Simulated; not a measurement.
# Ge2O8Cd2Li4, PBE: a self-consistent calculation at fixed positions

Program: an electronic-structure code (development build), plane waves with its own PAW datasets. The cell matches entry 1530192 of the Crystallography Open Database, at 1.046 times its volume per atom.

## Input

Lengths are in Å, energies in eV and positions fractional. Keys for the starting density, mixing and convergence are left out.

```yaml
crystal:
  lattice:
    - [6.739355, 0.0, 0.0]
    - [0.0, 5.551848, 0.0]
    - [0.0, 0.0, 5.206761]
  atoms:
    - { symbol: Ge, position: [0.5, 0.187, 0.001] }
    - { symbol: Ge, position: [0.0, 0.813, 0.501] }
    - { symbol: O, position: [0.5, 0.194, 0.38] }
    - { symbol: O, position: [0.0, 0.806, 0.88] }
    - { symbol: O, position: [0.286, 0.34, 0.893] }
    - { symbol: O, position: [0.214, 0.66, 0.393] }
    - { symbol: O, position: [0.714, 0.34, 0.893] }
    - { symbol: O, position: [0.786, 0.66, 0.393] }
    - { symbol: Cd, position: [0.0, 0.179, 0.0] }
    - { symbol: Cd, position: [0.5, 0.821, 0.5] }
    - { symbol: Li, position: [0.259, 0.333, 0.51] }
    - { symbol: Li, position: [0.241, 0.667, 0.01] }
    - { symbol: Li, position: [0.741, 0.333, 0.51] }
    - { symbol: Li, position: [0.759, 0.667, 0.01] }
    - { symbol: O, position: [0.0, 0.16, 0.441] }
    - { symbol: O, position: [0.5, 0.84, 0.941] }
kpoints:
  mp_grid: { grid: [3, 3, 4], shift: [0.5, 0.5, 0.0] }
magnetization:
  spin_polarized: false
scf:
  occupations: { method: fermi_dirac }
  lower_state_search: "off"
hamiltonian:
  pseudopotentials: { kind: paw }
  xc: pbe
basis:
  ecutwfc: 420
```

## Result

- Free energy: -30464.5345 eV per cell, -1904.0334 eV per atom (its zero depends on the PAW datasets)
- Energy extrapolated to zero smearing: -30464.5345 eV per cell
- Valence electrons: 128
- k-points at the start of the run: 12
- Spin: not polarised

Electrons near each atom are the smooth valence density's integral over a sphere (radii in Å: Ge 1.40, O 0.95, Cd 1.40, Li 1.40). The spheres may overlap, only waves up to 11 Å⁻¹ are summed, and the values aren't ionic charges.

| Atom | Electrons |
|---|---|
| Ge 1 | 14.12 |
| Ge 2 | 14.12 |
| O 3 | 5.66 |
| O 4 | 5.66 |
| O 5 | 5.73 |
| O 6 | 5.73 |
| O 7 | 5.73 |
| O 8 | 5.73 |
| Cd 9 | 18.77 |
| Cd 10 | 18.77 |
| Li 11 | 3.62 |
| Li 12 | 3.62 |
| Li 13 | 3.62 |
| Li 14 | 3.62 |
| O 15 | 5.60 |
| O 16 | 5.60 |

Long-wave Fourier components of the smooth valence density, as its integral over the cell times exp(-iG·r), in electrons:

| h k l | d, Å | Re | Im |
|---|---|---|---|
| 0 1 0 | 5.552 | 17.3 | 0.00 |
| 1 1 0 | 4.285 | 0.00 | -3.02 |
| 1 -1 0 | 4.285 | 0.00 | 3.02 |
| 1 0 1 | 4.120 | 4.44 | 0.58 |
| 1 0 -1 | 4.120 | 4.44 | -0.58 |
| 0 1 1 | 3.798 | 1.33 | -38.2 |
| 0 1 -1 | 3.798 | -1.33 | -38.2 |
| 2 0 0 | 3.370 | 42.8 | 0.00 |
| 1 1 1 | 3.309 | 3.84 | 1.97 |
| 1 1 -1 | 3.309 | 3.84 | -1.97 |
| 1 -1 1 | 3.309 | 3.84 | 1.97 |
| 1 -1 -1 | 3.309 | 3.84 | -1.97 |
| 2 1 0 | 2.881 | 38.4 | 0.00 |
| 2 -1 0 | 2.881 | 38.4 | 0.00 |

This state isn't known to be the ground state.
